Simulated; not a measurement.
# P4Sc2Rb2, PBE: a self-consistent calculation at fixed positions

Program: an electronic-structure code (development build), plane waves with its own PAW datasets. The cell is a known structure type with other elements put in, then strained and with its atoms displaced. It was generated, and needn't be a real material.

## Input

Lengths are in Å, energies in eV and positions fractional. Keys for the starting density, mixing and convergence are left out.

```yaml
crystal:
  lattice:
    - [3.536428, 0.019067, -0.015643]
    - [-1.751702, 3.128864, -0.050176]
    - [-0.061522, -0.263387, 14.175074]
  atoms:
    - { symbol: P, position: [0.363066, 0.677852, 0.083448] }
    - { symbol: P, position: [0.663867, 0.326845, 0.582251] }
    - { symbol: P, position: [0.332468, 0.687087, 0.421532] }
    - { symbol: P, position: [0.666442, 0.328631, 0.914239] }
    - { symbol: Sc, position: [0.984029, 0.986787, 0.995164] }
    - { symbol: Sc, position: [0.007394, 0.003019, 0.500391] }
    - { symbol: Rb, position: [0.679662, 0.356825, 0.25566] }
    - { symbol: Rb, position: [0.327528, 0.656108, 0.754246] }
kpoints:
  mp_grid: { grid: [6, 6, 2], shift: [0.5, 0.0, 0.5] }
magnetization:
  spin_polarized: false
scf:
  occupations: { method: fermi_dirac, width: 0.0143 }
  lower_state_search: "off"
hamiltonian:
  pseudopotentials: { kind: paw }
  xc: pbe
basis:
  ecutwfc: 420
```

## Result

- Free energy: -13829.0723 eV per cell, -1728.6340 eV per atom (its zero depends on the PAW datasets)
- Energy extrapolated to zero smearing: -13829.0694 eV per cell
- Valence electrons: 60
- k-points at the start of the run: 36
- Spin: not polarised

Electrons near each atom are the smooth valence density's integral over a sphere (radii in Å: P 1.39, Sc 1.40, Rb 1.40). The spheres may overlap, only waves up to 11 Å⁻¹ are summed, and the values aren't ionic charges.

| Atom | Electrons |
|---|---|
| P 1 | 4.62 |
| P 2 | 4.70 |
| P 3 | 4.77 |
| P 4 | 4.76 |
| Sc 5 | 10.39 |
| Sc 6 | 10.52 |
| Rb 7 | 7.56 |
| Rb 8 | 7.58 |

Long-wave Fourier components of the smooth valence density, as its integral over the cell times exp(-iG·r), in electrons:

| h k l | d, Å | Re | Im |
|---|---|---|---|
| 0 0 1 | 14.167 | -0.21 | 0.52 |
| 0 0 2 | 7.084 | 13.1 | 1.45 |
| 0 0 3 | 4.723 | -0.43 | 0.83 |
| 0 0 4 | 3.542 | 19.4 | -0.36 |
| 0 1 0 | 3.137 | 4.56 | 0.75 |
| 1 0 0 | 3.094 | 5.00 | 0.64 |
| 0 1 -1 | 3.087 | 3.48 | 0.47 |
| 1 -1 0 | 3.067 | 5.17 | -0.14 |
| 1 0 -1 | 3.039 | -4.76 | 0.84 |
| 0 1 1 | 3.039 | -3.66 | 1.17 |
| 1 0 1 | 3.007 | 4.27 | 1.08 |
| 1 -1 1 | 3.004 | -4.02 | 0.71 |
| 1 -1 -1 | 2.991 | 4.74 | 0.70 |
| 0 1 -2 | 2.908 | 15.6 | 0.25 |

This state isn't known to be the ground state.
